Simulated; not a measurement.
# O2Li2Cl2, r2SCAN: a self-consistent calculation at fixed positions

Program: an electronic-structure code (development build), plane waves with its own PAW datasets. The cell is a known structure type with other elements put in, at an estimated volume. It was generated, and needn't be a real material.

## Input

Lengths are in Å, energies in eV and positions fractional. Keys for the starting density, mixing and convergence are left out.

```yaml
crystal:
  lattice:
    - [3.456859, 0.0, 0.0]
    - [0.0, 3.456859, 0.0]
    - [0.0, 0.0, 5.83758]
  atoms:
    - { symbol: O, position: [0.0, 0.0, 0.0] }
    - { symbol: O, position: [0.5, 0.5, 0.0] }
    - { symbol: Li, position: [0.0, 0.5, 0.17] }
    - { symbol: Li, position: [0.5, 0.0, 0.83] }
    - { symbol: Cl, position: [0.0, 0.5, 0.63] }
    - { symbol: Cl, position: [0.5, 0.0, 0.37] }
kpoints:
  mp_grid: { grid: [5, 5, 3], shift: [0.0, 0.0, 0.0] }
magnetization:
  spin_polarized: false
scf:
  occupations: { method: fermi_dirac }
  lower_state_search: "off"
hamiltonian:
  pseudopotentials: { kind: paw }
  xc: r2scan
basis:
  ecutwfc: 500
```

## Result

- Free energy: -3711.0643 eV per cell, -618.5107 eV per atom (its zero depends on the PAW datasets)
- Energy extrapolated to zero smearing: -3710.9425 eV per cell
- Valence electrons: 32
- k-points at the start of the run: 12
- Spin: not polarised

Electrons near each atom are the smooth valence density's integral over a sphere (radii in Å: O 0.95, Li 1.40, Cl 1.28). The spheres may overlap, only waves up to 11 Å⁻¹ are summed, and the values aren't ionic charges.

| Atom | Electrons |
|---|---|
| O 1 | 5.37 |
| O 2 | 5.37 |
| Li 3 | 3.51 |
| Li 4 | 3.51 |
| Cl 5 | 6.06 |
| Cl 6 | 6.06 |

Long-wave Fourier components of the smooth valence density, as its integral over the cell times exp(-iG·r), in electrons:

| h k l | d, Å | Re | Im |
|---|---|---|---|
| 0 0 1 | 5.838 | 5.62 | 0.00 |
| 0 1 1 | 2.974 | 0.00 | -1.74 |
| 0 1 -1 | 2.974 | 0.00 | 1.74 |
| 1 0 1 | 2.974 | 0.00 | 1.74 |
| 1 0 -1 | 2.974 | 0.00 | -1.74 |
| 0 0 2 | 2.919 | 6.26 | 0.00 |
| 1 1 0 | 2.444 | -0.65 | 0.00 |
| 1 -1 0 | 2.444 | -0.65 | 0.00 |
| 1 1 1 | 2.255 | 7.98 | 0.00 |
| 1 1 -1 | 2.255 | 7.98 | 0.00 |
| 1 -1 1 | 2.255 | 7.98 | 0.00 |
| 1 -1 -1 | 2.255 | 7.98 | 0.00 |
| 0 1 2 | 2.230 | 0.00 | 6.59 |
| 0 1 -2 | 2.230 | 0.00 | -6.59 |

This state isn't known to be the ground state.
